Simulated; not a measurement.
# Ga4Li4S8, PBE: a self-consistent calculation at fixed positions

Program: an electronic-structure code (development build), plane waves with its own PAW datasets. The cell is a slab in vacuum. It was generated, and needn't be a real material.

## Input

Lengths are in Å, energies in eV and positions fractional. Keys for the starting density, mixing and convergence are left out.

```yaml
crystal:
  lattice:
    - [6.469958, 0.0, 0.0]
    - [0.208592, -7.915608, 0.0]
    - [0.0, 0.0, 19.426304]
  atoms:
    - { symbol: Ga, position: [0.619946, 0.86361, 0.110196] }
    - { symbol: Ga, position: [0.124047, 0.120874, 0.059439] }
    - { symbol: Ga, position: [0.128629, 0.359775, 0.234624] }
    - { symbol: Ga, position: [0.619911, 0.624391, 0.28339] }
    - { symbol: Li, position: [0.107785, 0.86777, 0.231787] }
    - { symbol: Li, position: [0.609592, 0.111325, 0.287656] }
    - { symbol: Li, position: [0.623799, 0.372852, 0.11543] }
    - { symbol: Li, position: [0.117125, 0.61406, 0.058475] }
    - { symbol: S, position: [0.991197, 0.879681, 0.109082] }
    - { symbol: S, position: [0.479695, 0.121553, 0.064439] }
    - { symbol: S, position: [0.480931, 0.37959, 0.238225] }
    - { symbol: S, position: [0.996125, 0.600984, 0.282999] }
    - { symbol: S, position: [0.506078, 0.634031, 0.055839] }
    - { symbol: S, position: [0.000929, 0.359666, 0.119867] }
    - { symbol: S, position: [0.006454, 0.126754, 0.290187] }
    - { symbol: S, position: [0.497865, 0.854356, 0.225892] }
kpoints:
  mp_grid: { grid: [3, 3, 1], shift: [0.5, 0.0, 0.0] }
magnetization:
  spin_polarized: false
scf:
  occupations: { method: fermi_dirac }
  lower_state_search: "off"
hamiltonian:
  pseudopotentials: { kind: paw }
  xc: pbe
basis:
  ecutwfc: 420
```

## Result

- Free energy: -23179.0107 eV per cell, -1448.6882 eV per atom (its zero depends on the PAW datasets)
- Energy extrapolated to zero smearing: -23178.9681 eV per cell
- Valence electrons: 112
- k-points at the start of the run: 5
- Spin: not polarised

Electrons near each atom are the smooth valence density's integral over a sphere (radii in Å: Ga 1.40, Li 1.40, S 1.32). The spheres may overlap, only waves up to 11 Å⁻¹ are summed, and the values aren't ionic charges.

| Atom | Electrons |
|---|---|
| Ga 1 | 12.09 |
| Ga 2 | 11.95 |
| Ga 3 | 12.22 |
| Ga 4 | 11.93 |
| Li 5 | 2.77 |
| Li 6 | 2.57 |
| Li 7 | 2.77 |
| Li 8 | 2.60 |
| S 9 | 5.31 |
| S 10 | 5.29 |
| S 11 | 5.35 |
| S 12 | 5.28 |
| S 13 | 5.29 |
| S 14 | 5.33 |
| S 15 | 5.26 |
| S 16 | 5.35 |

Long-wave Fourier components of the smooth valence density, as its integral over the cell times exp(-iG·r), in electrons:

| h k l | d, Å | Re | Im |
|---|---|---|---|
| 0 0 1 | 19.426 | 43.4 | -82.3 |
| 0 0 2 | 9.713 | -26.2 | -38.2 |
| 0 1 0 | 7.916 | -0.04 | -0.17 |
| 0 1 1 | 7.330 | 13.1 | 5.21 |
| 0 1 -1 | 7.330 | 11.7 | -8.13 |
| 0 0 3 | 6.475 | 5.18 | -0.39 |
| 1 0 0 | 6.468 | -0.46 | -1.54 |
| 1 0 1 | 6.136 | 0.21 | -4.75 |
| 1 0 -1 | 6.136 | -2.13 | -4.82 |
| 0 1 2 | 6.136 | 18.3 | -13.7 |
| 0 1 -2 | 6.136 | 19.5 | 11.5 |
| 1 0 2 | 5.383 | -3.27 | -3.00 |
| 1 0 -2 | 5.383 | 2.78 | -4.47 |
| 1 1 0 | 5.074 | -18.1 | -21.2 |

This state isn't known to be the ground state.
